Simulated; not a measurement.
# O8InCl2Li, a composed functional: a self-consistent calculation at fixed positions

Program: an electronic-structure code (development build), plane waves with its own PAW datasets. The cell is a slab in vacuum. It was generated, and needn't be a real material.

## Input

Lengths are in Å, energies in eV and positions fractional. Keys for the starting density, mixing and convergence are left out.

```yaml
crystal:
  lattice:
    - [5.609121, 0.0, 0.0]
    - [-2.836202, -8.796661, 0.0]
    - [0.0, 0.0, 13.552754]
  atoms:
    - { symbol: O, position: [0.185777, 0.593782, 0.091399] }
    - { symbol: O, position: [0.378334, 0.826211, 0.293002] }
    - { symbol: In, position: [0.915978, 0.039793, 0.051796] }
    - { symbol: Cl, position: [0.123523, 0.443581, 0.169929] }
    - { symbol: Cl, position: [0.388452, 0.981386, 0.221944] }
    - { symbol: O, position: [0.878675, 0.420047, 0.245465] }
    - { symbol: O, position: [0.067108, 0.262219, 0.083563] }
    - { symbol: O, position: [0.420813, 0.456476, 0.234476] }
    - { symbol: O, position: [0.66243, 0.960446, 0.141569] }
    - { symbol: O, position: [0.12063, 0.964916, 0.149356] }
    - { symbol: O, position: [0.820472, 0.788403, 0.017081] }
    - { symbol: Li, position: [0.738104, 0.690276, 0.200145] }
kpoints:
  mp_grid: { grid: [4, 2, 1], shift: [0.0, 0.5, 0.0] }
magnetization:
  spin_polarized: false
scf:
  occupations: { method: fermi_dirac, width: 0.0248 }
  lower_state_search: "off"
hamiltonian:
  pseudopotentials: { kind: paw }
  xc:
    exchange: { pbe: { weight: 1.0, kappa: 0.807, mu: 0.1463 } }
    correlation: { pbe: { weight: 1.0, beta: 0.0896 } }
basis:
  ecutwfc: 420
```

## Result

- Free energy: -12311.5276 eV per cell, -1025.9606 eV per atom (its zero depends on the PAW datasets)
- Energy extrapolated to zero smearing: -12311.5112 eV per cell
- Valence electrons: 78
- k-points at the start of the run: 4
- Spin: not polarised

Electrons near each atom are the smooth valence density's integral over a sphere (radii in Å: O 0.95, In 1.40, Cl 1.28, Li 1.40). The spheres may overlap, only waves up to 11 Å⁻¹ are summed, and the values aren't ionic charges.

| Atom | Electrons |
|---|---|
| O 1 | 5.43 |
| O 2 | 5.44 |
| In 3 | 11.95 |
| Cl 4 | 6.83 |
| Cl 5 | 6.50 |
| O 6 | 5.48 |
| O 7 | 5.49 |
| O 8 | 5.36 |
| O 9 | 5.58 |
| O 10 | 5.57 |
| O 11 | 5.25 |
| Li 12 | 2.17 |

Long-wave Fourier components of the smooth valence density, as its integral over the cell times exp(-iG·r), in electrons:

| h k l | d, Å | Re | Im |
|---|---|---|---|
| 0 0 1 | 13.553 | 39.5 | -52.8 |
| 0 1 0 | 8.797 | 10.1 | 4.72 |
| 0 1 1 | 7.379 | 13.1 | -1.24 |
| 0 1 -1 | 7.379 | 8.65 | 2.48 |
| 0 0 2 | 6.776 | -9.76 | -36.1 |
| 0 1 2 | 5.368 | 7.56 | -7.14 |
| 0 1 -2 | 5.368 | 13.6 | 6.75 |
| 1 -1 0 | 5.350 | 2.02 | 17.9 |
| 1 0 0 | 5.338 | 14.3 | -3.64 |
| 1 -1 1 | 4.976 | 20.3 | 20.6 |
| 1 -1 -1 | 4.976 | 2.44 | 7.92 |
| 1 0 1 | 4.967 | 11.1 | 1.48 |
| 1 0 -1 | 4.967 | 26.6 | 5.84 |
| 0 0 3 | 4.518 | -7.06 | -4.96 |

This state isn't known to be the ground state.
